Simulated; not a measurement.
# LiRhPt6, a composed functional: a self-consistent calculation at fixed positions

Program: an electronic-structure code (development build), plane waves with its own PAW datasets. The cell is a crystal's, with a point defect. It was generated, and needn't be a real material.

## Input

Lengths are in Å, energies in eV and positions fractional. Keys for the starting density, mixing and convergence are left out.

```yaml
crystal:
  lattice:
    - [-0.00393, 3.713926, 3.721643]
    - [3.79215, -0.077666, 3.795379]
    - [3.982721, 3.978234, -0.268237]
  atoms:
    - { symbol: Li, position: [0.506148, 0.50234, 0.503686] }
    - { symbol: Rh, position: [0.987568, 0.994196, 0.004242] }
    - { symbol: Pt, position: [0.506807, 0.988154, 0.012383] }
    - { symbol: Pt, position: [0.495625, 0.01174, 0.511826] }
    - { symbol: Pt, position: [0.014973, 0.512431, 0.488028] }
    - { symbol: Pt, position: [0.984958, 0.505895, 0.012856] }
    - { symbol: Pt, position: [0.507568, 0.5044, 0.991054] }
    - { symbol: Pt, position: [0.013625, 0.991182, 0.497096] }
kpoints:
  mp_grid: { grid: [4, 4, 4], shift: [0.0, 0.5, 0.5] }
magnetization:
  spin_polarized: false
scf:
  occupations: { method: fermi_dirac }
  lower_state_search: "off"
hamiltonian:
  pseudopotentials: { kind: paw }
  xc: { exchange: r2scan, correlation: pbe }
basis:
  ecutwfc: 500
```

## Result

- Free energy: -81831.0166 eV per cell, -10228.8771 eV per atom (its zero depends on the PAW datasets)
- Energy extrapolated to zero smearing: -81830.8902 eV per cell
- Valence electrons: 128
- k-points at the start of the run: 32
- Spin: not polarised

Electrons near each atom are the smooth valence density's integral over a sphere (radii in Å: Li 1.40, Rh 1.40, Pt 1.40). The spheres may overlap, only waves up to 11 Å⁻¹ are summed, and the values aren't ionic charges.

| Atom | Electrons |
|---|---|
| Li 1 | 3.16 |
| Rh 2 | 16.41 |
| Pt 3 | 17.18 |
| Pt 4 | 17.12 |
| Pt 5 | 17.11 |
| Pt 6 | 17.17 |
| Pt 7 | 17.15 |
| Pt 8 | 17.13 |

Long-wave Fourier components of the smooth valence density, as its integral over the cell times exp(-iG·r), in electrons:

| h k l | d, Å | Re | Im |
|---|---|---|---|
| 0 0 1 | 4.768 | 11.5 | -2.08 |
| 0 1 0 | 4.469 | 11.2 | 3.34 |
| 1 0 0 | 4.356 | 11.0 | 0.83 |
| 1 1 1 | 4.351 | 11.0 | -0.81 |
| 0 1 1 | 3.883 | -11.1 | 2.11 |
| 1 1 0 | 3.878 | -11.3 | 1.65 |
| 1 0 1 | 3.871 | -11.3 | 2.69 |
| 0 1 -1 | 2.866 | -8.91 | 0.67 |
| 1 0 -1 | 2.811 | -8.50 | 7.33 |
| 1 1 2 | 2.805 | -8.18 | 5.40 |
| 1 -1 0 | 2.682 | -7.93 | -2.16 |
| 1 2 1 | 2.682 | -8.14 | 0.03 |
| 2 1 1 | 2.629 | -8.03 | 0.49 |
| 1 1 -1 | 2.439 | 6.79 | -3.44 |

This state isn't known to be the ground state.
